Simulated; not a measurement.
# RbClO3, PBE0: a self-consistent calculation at fixed positions

Program: an electronic-structure code (development build), plane waves with its own PAW datasets. The cell is a crystal's, with a point defect. It was generated, and needn't be a real material.

## Input

Lengths are in Å, energies in eV and positions fractional. Keys for the starting density, mixing and convergence are left out.

```yaml
crystal:
  lattice:
    - [0.112997, 3.735698, 3.843318]
    - [3.690589, 0.054795, 3.90152]
    - [3.689593, 3.792903, 0.055792]
  atoms:
    - { symbol: Rb, position: [0.503533, 0.477711, 0.504826] }
    - { symbol: Cl, position: [0.959301, 0.032326, 0.022721] }
    - { symbol: O, position: [0.072524, 0.199621, 0.111432] }
    - { symbol: O, position: [0.639183, 0.144803, 0.115536] }
    - { symbol: O, position: [0.102353, 0.656803, 0.0958] }
kpoints:
  mp_grid: { grid: [3, 3, 3], shift: [0, 0, 0] }
magnetization:
  spin_polarized: false
scf:
  occupations: { method: fermi_dirac }
hamiltonian:
  pseudopotentials: { kind: paw }
  xc: pbe0
basis:
  ecutwfc: 420
```

## Result

The hybrid ran on the mesh above. Its free energy and density were then corrected to a 4×4×4 mesh, by adding the change that a PBE run showed between the two meshes.

- Free energy: -6045.3695 eV per cell, -1209.0739 eV per atom (its zero depends on the PAW datasets)
- Valence electrons: 34
- k-points at the start of the run: 14
- Spin: not polarised

Electrons near each atom are the smooth valence density's integral over a sphere (radii in Å: Rb 1.40, Cl 1.28, O 0.95). The spheres may overlap, only waves up to 11 Å⁻¹ are summed, and the values aren't ionic charges.

| Atom | Electrons |
|---|---|
| Rb 1 | 7.46 |
| Cl 2 | 8.69 |
| O 3 | 5.67 |
| O 4 | 6.13 |
| O 5 | 5.67 |

Long-wave Fourier components of the smooth valence density, as its integral over the cell times exp(-iG·r), in electrons:

| h k l | d, Å | Re | Im |
|---|---|---|---|
| 1 1 1 | 4.401 | 2.21 | 2.90 |
| 0 0 1 | 4.314 | 11.0 | -10.3 |
| 0 1 0 | 4.312 | 0.53 | -6.59 |
| 1 0 0 | 4.223 | 4.14 | -0.34 |
| 1 1 0 | 3.843 | 10.2 | 5.68 |
| 1 0 1 | 3.736 | 13.1 | -4.06 |
| 0 1 1 | 3.631 | 6.79 | -5.20 |
| 1 2 1 | 2.680 | 2.18 | 1.30 |
| 0 1 -1 | 2.680 | 9.78 | -1.02 |
| 2 1 1 | 2.677 | 2.13 | 1.56 |
| 1 1 2 | 2.644 | 9.78 | 0.44 |
| 1 0 -1 | 2.600 | 9.41 | 2.23 |
| 1 -1 0 | 2.565 | 0.50 | 1.84 |
| 2 2 1 | 2.325 | -6.82 | 8.06 |

This state isn't known to be the ground state.
